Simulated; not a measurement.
# Ag4Ta2Se8K2, PBE: a self-consistent calculation at fixed positions

Program: an electronic-structure code (development build), plane waves with its own PAW datasets. The cell is a slab in vacuum. It was generated, and needn't be a real material.

## Input

Lengths are in Å, energies in eV and positions fractional. Keys for the starting density, mixing and convergence are left out.

```yaml
crystal:
  lattice:
    - [7.728844, 0.0, 0.0]
    - [0.206912, -9.910492, 0.0]
    - [0.0, 0.0, 22.62304212]
  atoms:
    - { symbol: Ag, position: [0.764173, 0.301418, 0.53963427] }
    - { symbol: Ag, position: [0.256405, 0.920899, 0.59219469] }
    - { symbol: Ta, position: [0.736865, 0.234814, 0.41298207] }
    - { symbol: Ta, position: [0.24292, 0.84705, 0.47200852] }
    - { symbol: Se, position: [0.734393, 0.469425, 0.44306943] }
    - { symbol: Se, position: [0.237061, 0.668225, 0.54896411] }
    - { symbol: K, position: [0.771953, 0.722755, 0.53667996] }
    - { symbol: K, position: [0.260724, 0.4123, 0.45400791] }
    - { symbol: Se, position: [0.738737, 0.05884, 0.49341265] }
    - { symbol: Se, position: [0.262115, 0.064599, 0.49584102] }
    - { symbol: Ag, position: [0.997538, 0.041066, 0.42729783] }
    - { symbol: Ag, position: [0.49894, 0.035286, 0.43091317] }
    - { symbol: Se, position: [0.995822, 0.337184, 0.59432271] }
    - { symbol: Se, position: [0.995127, 0.797158, 0.40659932] }
    - { symbol: Se, position: [0.482342, 0.349604, 0.59977228] }
    - { symbol: Se, position: [0.52435, 0.805067, 0.40022773] }
kpoints:
  mp_grid: { grid: [3, 2, 1], shift: [0.5, 0.5, 0.0] }
magnetization:
  spin_polarized: false
scf:
  occupations: { method: fermi_dirac }
hamiltonian:
  pseudopotentials: { kind: paw }
  xc: pbe
basis:
  ecutwfc: 420
efield:
  axis: 3
  dipole_correction: true
```

## Result

- Free energy: -97052.7571 eV per cell, -6065.7973 eV per atom (its zero depends on the PAW datasets)
- Energy extrapolated to zero smearing: -97052.5955 eV per cell
- Valence electrons: 248
- k-points at the start of the run: 3
- Spin: not polarised

Electrons near each atom are the smooth valence density's integral over a sphere (radii in Å: Ag 1.40, Ta 1.40, Se 1.40, K 1.40). The spheres may overlap, only waves up to 11 Å⁻¹ are summed, and the values aren't ionic charges.

| Atom | Electrons |
|---|---|
| Ag 1 | 18.29 |
| Ag 2 | 17.93 |
| Ta 3 | 11.04 |
| Ta 4 | 11.42 |
| Se 5 | 15.03 |
| Se 6 | 14.98 |
| K 7 | 7.79 |
| K 8 | 7.79 |
| Se 9 | 15.23 |
| Se 10 | 15.49 |
| Ag 11 | 18.27 |
| Ag 12 | 18.47 |
| Se 13 | 14.96 |
| Se 14 | 15.06 |
| Se 15 | 14.69 |
| Se 16 | 14.98 |

Long-wave Fourier components of the smooth valence density, as its integral over the cell times exp(-iG·r), in electrons:

| h k l | d, Å | Re | Im |
|---|---|---|---|
| 0 0 1 | 22.623 | -222 | -12.4 |
| 0 0 2 | 11.312 | 155 | 22.1 |
| 0 1 0 | 9.911 | 43.3 | -13.1 |
| 0 1 1 | 9.078 | -25.5 | -8.83 |
| 0 1 -1 | 9.078 | -54.2 | 33.9 |
| 1 0 0 | 7.727 | -1.22 | 1.40 |
| 0 0 3 | 7.541 | -69.3 | -27.3 |
| 0 1 2 | 7.454 | 9.22 | 25.4 |
| 0 1 -2 | 7.454 | 52.0 | -47.3 |
| 1 0 1 | 7.312 | 18.0 | -0.45 |
| 1 0 -1 | 7.312 | -16.9 | -3.24 |
| 1 0 2 | 6.380 | -27.3 | 0.21 |
| 1 0 -2 | 6.380 | 29.0 | 5.64 |
| 1 1 0 | 6.156 | 42.2 | -23.5 |

This state isn't known to be the ground state.
